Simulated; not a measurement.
# Zr8O15P, PBE: a self-consistent calculation at fixed positions

Program: an electronic-structure code (development build), plane waves with its own PAW datasets. The cell is a crystal's, with a point defect. It was generated, and needn't be a real material.

## Input

Lengths are in Å, energies in eV and positions fractional. Keys for the starting density, mixing and convergence are left out.

```yaml
crystal:
  lattice:
    - [0.0, 5.12543432, 5.12543432]
    - [5.12543432, 0.0, 5.12543432]
    - [5.12543432, 5.12543432, 0.0]
  atoms:
    - { symbol: Zr, position: [0.0, 0.0, 0.0] }
    - { symbol: Zr, position: [0.0, 0.0, 0.5] }
    - { symbol: Zr, position: [0.0, 0.5, 0.0] }
    - { symbol: Zr, position: [0.0, 0.5, 0.5] }
    - { symbol: Zr, position: [0.5, 0.0, 0.0] }
    - { symbol: Zr, position: [0.5, 0.0, 0.5] }
    - { symbol: Zr, position: [0.5, 0.5, 0.0] }
    - { symbol: Zr, position: [0.5, 0.5, 0.5] }
    - { symbol: O, position: [0.125, 0.125, 0.125] }
    - { symbol: O, position: [0.125, 0.125, 0.625] }
    - { symbol: O, position: [0.125, 0.625, 0.125] }
    - { symbol: O, position: [0.125, 0.625, 0.625] }
    - { symbol: O, position: [0.625, 0.125, 0.125] }
    - { symbol: O, position: [0.625, 0.125, 0.625] }
    - { symbol: O, position: [0.625, 0.625, 0.125] }
    - { symbol: O, position: [0.625, 0.625, 0.625] }
    - { symbol: O, position: [0.375, 0.375, 0.375] }
    - { symbol: O, position: [0.375, 0.375, 0.875] }
    - { symbol: O, position: [0.375, 0.875, 0.375] }
    - { symbol: O, position: [0.375, 0.875, 0.875] }
    - { symbol: O, position: [0.875, 0.375, 0.375] }
    - { symbol: O, position: [0.875, 0.375, 0.875] }
    - { symbol: O, position: [0.875, 0.875, 0.375] }
    - { symbol: P, position: [0.875, 0.875, 0.875], spin: 1.0 }
kpoints:
  mp_grid: { grid: [3, 3, 3], shift: [0.0, 0.0, 0.0] }
magnetization:
  spin_polarized: true
scf:
  occupations: { method: fermi_dirac }
hamiltonian:
  pseudopotentials: { kind: paw }
  xc: pbe
basis:
  ecutwfc: 420
```

## Result

- Free energy: -42769.2285 eV per cell, -1782.0512 eV per atom (its zero depends on the PAW datasets)
- Energy extrapolated to zero smearing: -42769.1387 eV per cell
- Valence electrons: 191
- k-points at the start of the run: 4
- Spin: collinear, with every site's spin moment under 0.01 μB

Electrons near each atom are the smooth valence density's integral over a sphere (radii in Å: Zr 1.40, O 0.95, P 1.39). The spheres may overlap, only waves up to 11 Å⁻¹ are summed, and the values aren't ionic charges.

| Atom | Electrons |
|---|---|
| Zr 1 | 10.39 |
| Zr 2 | 10.39 |
| Zr 3 | 10.39 |
| Zr 4 | 10.11 |
| Zr 5 | 10.39 |
| Zr 6 | 10.11 |
| Zr 7 | 10.11 |
| Zr 8 | 10.11 |
| O 9 | 5.75 |
| O 10 | 5.77 |
| O 11 | 5.77 |
| O 12 | 5.77 |
| O 13 | 5.77 |
| O 14 | 5.77 |
| O 15 | 5.77 |
| O 16 | 5.78 |
| O 17 | 5.77 |
| O 18 | 5.78 |
| O 19 | 5.78 |
| O 20 | 5.78 |
| O 21 | 5.78 |
| O 22 | 5.78 |
| O 23 | 5.78 |
| P 24 | 5.90 |

Long-wave Fourier components of the smooth valence density, as its integral over the cell times exp(-iG·r), in electrons:

| h k l | d, Å | Re | Im |
|---|---|---|---|
| 0 0 1 | 5.918 | -1.08 | -1.14 |
| 0 1 0 | 5.918 | -1.08 | -1.14 |
| 1 0 0 | 5.918 | -1.08 | -1.14 |
| 1 1 1 | 5.918 | 1.08 | -1.14 |
| 0 1 1 | 5.125 | 0.00 | -1.84 |
| 1 0 1 | 5.125 | 0.00 | -1.84 |
| 1 1 0 | 5.125 | 0.00 | -1.84 |
| 0 1 -1 | 3.624 | -2.28 | 0.00 |
| 1 0 -1 | 3.624 | -2.28 | 0.00 |
| 1 1 2 | 3.624 | 2.28 | 0.00 |
| 1 2 1 | 3.624 | 2.28 | 0.00 |
| 1 -1 0 | 3.624 | -2.28 | 0.00 |
| 2 1 1 | 3.624 | 2.28 | 0.00 |
| 0 1 2 | 3.091 | 1.85 | -1.78 |

This state isn't known to be the ground state.
